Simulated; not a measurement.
# Sb2Au2Na4, PBE: a self-consistent calculation at fixed positions

Program: an electronic-structure code (development build), plane waves with its own PAW datasets. The cell matches entry 7209394 of the Crystallography Open Database, at 0.975 times its volume per atom.

## Input

Lengths are in Å, energies in eV and positions fractional. Keys for the starting density, mixing and convergence are left out.

```yaml
crystal:
  lattice:
    - [4.600318, 3.749069, 0.0]
    - [4.600318, -3.749069, 0.0]
    - [0.0, 0.0, -5.791672]
  atoms:
    - { symbol: Sb, position: [0.2076, 0.7924, 0.75] }
    - { symbol: Sb, position: [0.7924, 0.2076, 0.25] }
    - { symbol: Au, position: [0.5, 0.5, 0.0] }
    - { symbol: Au, position: [0.5, 0.5, 0.5] }
    - { symbol: Na, position: [0.6614, 0.9836, 0.75] }
    - { symbol: Na, position: [0.3386, 0.0164, 0.25] }
    - { symbol: Na, position: [0.9836, 0.6614, 0.25] }
    - { symbol: Na, position: [0.0164, 0.3386, 0.75] }
kpoints:
  mp_grid: { grid: [3, 3, 3], shift: [0.5, 0.5, 0.0] }
magnetization:
  spin_polarized: false
scf:
  occupations: { method: fermi_dirac }
  lower_state_search: "off"
hamiltonian:
  pseudopotentials: { kind: paw }
  xc: pbe
basis:
  ecutwfc: 420
```

## Result

- Free energy: -45216.7886 eV per cell, -5652.0986 eV per atom (its zero depends on the PAW datasets)
- Energy extrapolated to zero smearing: -45216.7786 eV per cell
- Valence electrons: 104
- k-points at the start of the run: 8
- Spin: not polarised

Electrons near each atom are the smooth valence density's integral over a sphere (radii in Å: Sb 1.40, Au 1.40, Na 1.40). The spheres may overlap, only waves up to 11 Å⁻¹ are summed, and the values aren't ionic charges.

| Atom | Electrons |
|---|---|
| Sb 1 | 13.26 |
| Sb 2 | 13.26 |
| Au 3 | 17.91 |
| Au 4 | 17.91 |
| Na 5 | 8.26 |
| Na 6 | 8.26 |
| Na 7 | 8.26 |
| Na 8 | 8.26 |

Long-wave Fourier components of the smooth valence density, as its integral over the cell times exp(-iG·r), in electrons:

| h k l | d, Å | Re | Im |
|---|---|---|---|
| 0 1 0 | 5.812 | -18.9 | 0.00 |
| 1 0 0 | 5.812 | -18.9 | 0.00 |
| 1 1 0 | 4.600 | 35.4 | 0.00 |
| 0 1 1 | 4.103 | -10.3 | 0.00 |
| 0 1 -1 | 4.103 | 10.3 | 0.00 |
| 1 0 1 | 4.103 | 10.3 | 0.00 |
| 1 0 -1 | 4.103 | -10.3 | 0.00 |
| 1 -1 0 | 3.749 | -3.15 | 0.00 |
| 1 -1 1 | 3.147 | -14.8 | 0.00 |
| 1 -1 -1 | 3.147 | 14.8 | 0.00 |
| 0 2 0 | 2.906 | 15.0 | 0.00 |
| 2 0 0 | 2.906 | 15.0 | 0.00 |
| 0 0 2 | 2.896 | -20.7 | 0.00 |
| 1 2 0 | 2.839 | -31.2 | 0.00 |

This state isn't known to be the ground state.
